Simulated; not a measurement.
# F6KTl2Mo, PBE: a self-consistent calculation at fixed positions

Program: an electronic-structure code (development build), plane waves with its own PAW datasets. The cell is strained, with displaced atoms. It was generated, and needn't be a real material.

## Input

Lengths are in Å, energies in eV and positions fractional. Keys for the starting density, mixing and convergence are left out.

```yaml
crystal:
  lattice:
    - [0.070607, 4.414118, 4.409436]
    - [4.546116, 0.036537, 4.443506]
    - [4.610852, 4.512923, -0.028198]
  atoms:
    - { symbol: F, position: [0.755075, 0.224563, 0.266182] }
    - { symbol: F, position: [0.241861, 0.773768, 0.184902] }
    - { symbol: F, position: [0.199023, 0.747034, 0.818491] }
    - { symbol: F, position: [0.758565, 0.228041, 0.771047] }
    - { symbol: F, position: [0.21009, 0.215258, 0.816317] }
    - { symbol: F, position: [0.785041, 0.770332, 0.22844] }
    - { symbol: K, position: [0.499938, 0.472093, 0.502359] }
    - { symbol: Tl, position: [0.273824, 0.213829, 0.257844] }
    - { symbol: Tl, position: [0.791958, 0.743536, 0.726074] }
    - { symbol: Mo, position: [0.971082, 0.036094, 0.001668] }
kpoints:
  mp_grid: { grid: [4, 4, 4], shift: [0.5, 0.5, 0.0] }
magnetization:
  spin_polarized: false
scf:
  occupations: { method: fermi_dirac }
  lower_state_search: "off"
hamiltonian:
  pseudopotentials: { kind: paw }
  xc: pbe
basis:
  ecutwfc: 420
```

## Result

- Free energy: -34235.3929 eV per cell, -3423.5393 eV per atom (its zero depends on the PAW datasets)
- Energy extrapolated to zero smearing: -34235.1955 eV per cell
- Valence electrons: 91
- k-points at the start of the run: 32
- Spin: not polarised

Electrons near each atom are the smooth valence density's integral over a sphere (radii in Å: F 0.96, K 1.40, Tl 1.40, Mo 1.40). The spheres may overlap, only waves up to 11 Å⁻¹ are summed, and the values aren't ionic charges.

| Atom | Electrons |
|---|---|
| F 1 | 6.71 |
| F 2 | 6.70 |
| F 3 | 6.66 |
| F 4 | 6.72 |
| F 5 | 6.77 |
| F 6 | 6.70 |
| K 7 | 8.01 |
| Tl 8 | 11.09 |
| Tl 9 | 11.09 |
| Mo 10 | 13.04 |

Long-wave Fourier components of the smooth valence density, as its integral over the cell times exp(-iG·r), in electrons:

| h k l | d, Å | Re | Im |
|---|---|---|---|
| 0 0 1 | 5.241 | 10.9 | -0.73 |
| 1 1 1 | 5.197 | 7.73 | -1.52 |
| 0 1 0 | 5.143 | 10.5 | -3.18 |
| 1 0 0 | 5.090 | 10.7 | 2.12 |
| 0 1 1 | 4.542 | 10.9 | -2.18 |
| 1 0 1 | 4.443 | 11.5 | -0.21 |
| 1 1 0 | 4.440 | 11.6 | 4.18 |
| 1 1 2 | 3.225 | 18.8 | -1.28 |
| 1 2 1 | 3.178 | 16.4 | 2.28 |
| 1 0 -1 | 3.172 | 18.5 | -9.37 |
| 0 1 -1 | 3.163 | 17.6 | 4.02 |
| 1 -1 0 | 3.129 | 15.3 | -3.55 |
| 2 1 1 | 3.119 | 16.8 | -0.85 |
| 0 1 2 | 2.753 | 7.41 | -0.20 |

This state isn't known to be the ground state.
